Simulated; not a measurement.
# Al2Lu, BLYP: a self-consistent calculation at fixed positions

Program: an electronic-structure code (development build), plane waves with its own PAW datasets. The cell is a known structure type with other elements put in, at an estimated volume, with no exact symmetry. It was generated, and needn't be a real material.

## Input

Lengths are in Å, energies in eV and positions fractional. Keys for the starting density, mixing and convergence are left out.

```yaml
crystal:
  lattice:
    - [4.2826393, 0.0297656, 0.03402988]
    - [-2.11554151, 3.72217367, -0.00288121]
    - [0.03227774, 0.01547958, 4.07736171]
  atoms:
    - { symbol: Al, position: [0.3139, 0.695272, 0.440468] }
    - { symbol: Al, position: [0.691428, 0.39746, 0.448842] }
    - { symbol: Lu, position: [0.982088, 0.952802, 0.037508] }
kpoints:
  mp_grid: { grid: [5, 5, 5], shift: [0.0, 0.5, 0.5] }
magnetization:
  spin_polarized: false
scf:
  occupations: { method: fermi_dirac, width: 0.041 }
  lower_state_search: "off"
hamiltonian:
  pseudopotentials: { kind: paw }
  xc: blyp
basis:
  ecutwfc: 420
```

## Result

- Free energy: -15837.2911 eV per cell, -5279.0970 eV per atom (its zero depends on the PAW datasets)
- Energy extrapolated to zero smearing: -15837.2885 eV per cell
- Valence electrons: 31
- k-points at the start of the run: 63
- Spin: not polarised

Electrons near each atom are the smooth valence density's integral over a sphere (radii in Å: Al 1.40, Lu 1.40). The spheres may overlap, only waves up to 11 Å⁻¹ are summed, and the values aren't ionic charges.

| Atom | Electrons |
|---|---|
| Al 1 | 2.37 |
| Al 2 | 2.38 |
| Lu 3 | 22.91 |

Long-wave Fourier components of the smooth valence density, as its integral over the cell times exp(-iG·r), in electrons:

| h k l | d, Å | Re | Im |
|---|---|---|---|
| 0 0 1 | 4.077 | 16.9 | -5.62 |
| 1 0 0 | 3.738 | 18.3 | 2.19 |
| 0 1 0 | 3.737 | 17.0 | 6.05 |
| 1 -1 0 | 3.693 | 17.7 | -3.85 |
| 1 0 1 | 2.779 | 16.5 | -1.92 |
| 0 1 1 | 2.765 | 16.8 | 1.01 |
| 1 -1 1 | 2.751 | 15.1 | -6.36 |
| 0 1 -1 | 2.745 | 14.2 | 7.93 |
| 1 0 -1 | 2.731 | 15.4 | 5.41 |
| 1 -1 -1 | 2.724 | 16.5 | 0.81 |
| 1 1 0 | 2.166 | 12.3 | 5.43 |
| 2 -1 0 | 2.141 | 13.2 | -1.02 |
| 1 -2 0 | 2.140 | 11.7 | -6.28 |
| 0 0 2 | 2.038 | 11.3 | -5.85 |

This state isn't known to be the ground state.
